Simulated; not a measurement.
# Ho2Ga6, r2SCAN: a self-consistent calculation at fixed positions

Program: an electronic-structure code (development build), plane waves with its own PAW datasets. The cell matches entry 1522286 of the Crystallography Open Database, at 1.038 times its volume per atom.

## Input

Lengths are in Å, energies in eV and positions fractional. Keys for the starting density, mixing and convergence are left out.

```yaml
crystal:
  lattice:
    - [4.27815403, 0.0, 0.0]
    - [0.0, 4.27815403, 0.0]
    - [0.0, 0.0, 8.55630807]
  atoms:
    - { symbol: Ho, position: [0.0, 0.0, 0.0], spin: 4.0 }
    - { symbol: Ho, position: [0.0, 0.0, 0.5], spin: -4.0 }
    - { symbol: Ga, position: [0.0, 0.5, 0.25] }
    - { symbol: Ga, position: [0.0, 0.5, 0.75] }
    - { symbol: Ga, position: [0.5, 0.0, 0.25] }
    - { symbol: Ga, position: [0.5, 0.0, 0.75] }
    - { symbol: Ga, position: [0.5, 0.5, 0.0] }
    - { symbol: Ga, position: [0.5, 0.5, 0.5] }
kpoints:
  mp_grid: { grid: [4, 4, 2], shift: [0.0, 0.0, 0.5] }
magnetization:
  spin_polarized: true
scf:
  occupations: { method: fermi_dirac }
hamiltonian:
  pseudopotentials: { kind: paw }
  xc: r2scan
basis:
  ecutwfc: 500
```

## Result

- Free energy: -45409.9085 eV per cell, -5676.2386 eV per atom (its zero depends on the PAW datasets)
- Energy extrapolated to zero smearing: -45409.8404 eV per cell
- Valence electrons: 120
- k-points at the start of the run: 16 (the crystal's symmetry wasn't imposed)
- Spin: collinear
- Total spin moment of the cell: about 0.0 μB

Electrons near each atom are the smooth valence density's integral over a sphere (radii in Å: Ho 1.40, Ga 1.40). The spheres may overlap, only waves up to 11 Å⁻¹ are summed, and the values aren't ionic charges. The spin moments are the program's own, from other spheres that don't overlap.

| Atom | Electrons | Spin moment, μB |
|---|---|---|
| Ho 1 | 18.93 | 3.90 |
| Ho 2 | 18.93 | -3.90 |
| Ga 3 | 12.02 | 0.00 |
| Ga 4 | 12.02 | 0.00 |
| Ga 5 | 12.02 | 0.00 |
| Ga 6 | 12.02 | 0.00 |
| Ga 7 | 12.01 | 0.01 |
| Ga 8 | 12.01 | -0.01 |

Long-wave Fourier components of the smooth valence density, as its integral over the cell times exp(-iG·r), in electrons:

| h k l | d, Å | Re | Im |
|---|---|---|---|
| 0 0 2 | 4.278 | 11.5 | 0.00 |
| 0 1 0 | 4.278 | 11.5 | 0.00 |
| 1 0 0 | 4.278 | 11.5 | 0.00 |
| 0 1 2 | 3.025 | 8.63 | 0.00 |
| 0 1 -2 | 3.025 | 8.62 | 0.00 |
| 1 0 2 | 3.025 | 8.63 | 0.00 |
| 1 0 -2 | 3.025 | 8.62 | 0.00 |
| 1 1 0 | 3.025 | 8.61 | 0.00 |
| 1 -1 0 | 3.025 | 8.61 | 0.00 |
| 1 1 2 | 2.470 | 71.3 | 0.00 |
| 1 1 -2 | 2.470 | 71.3 | 0.00 |
| 1 -1 2 | 2.470 | 71.3 | 0.00 |
| 1 -1 -2 | 2.470 | 71.3 | 0.00 |
| 0 0 4 | 2.139 | 63.6 | 0.00 |

This state isn't known to be the ground state. An open f shell has many self-consistent states, and a run often ends in a higher one.
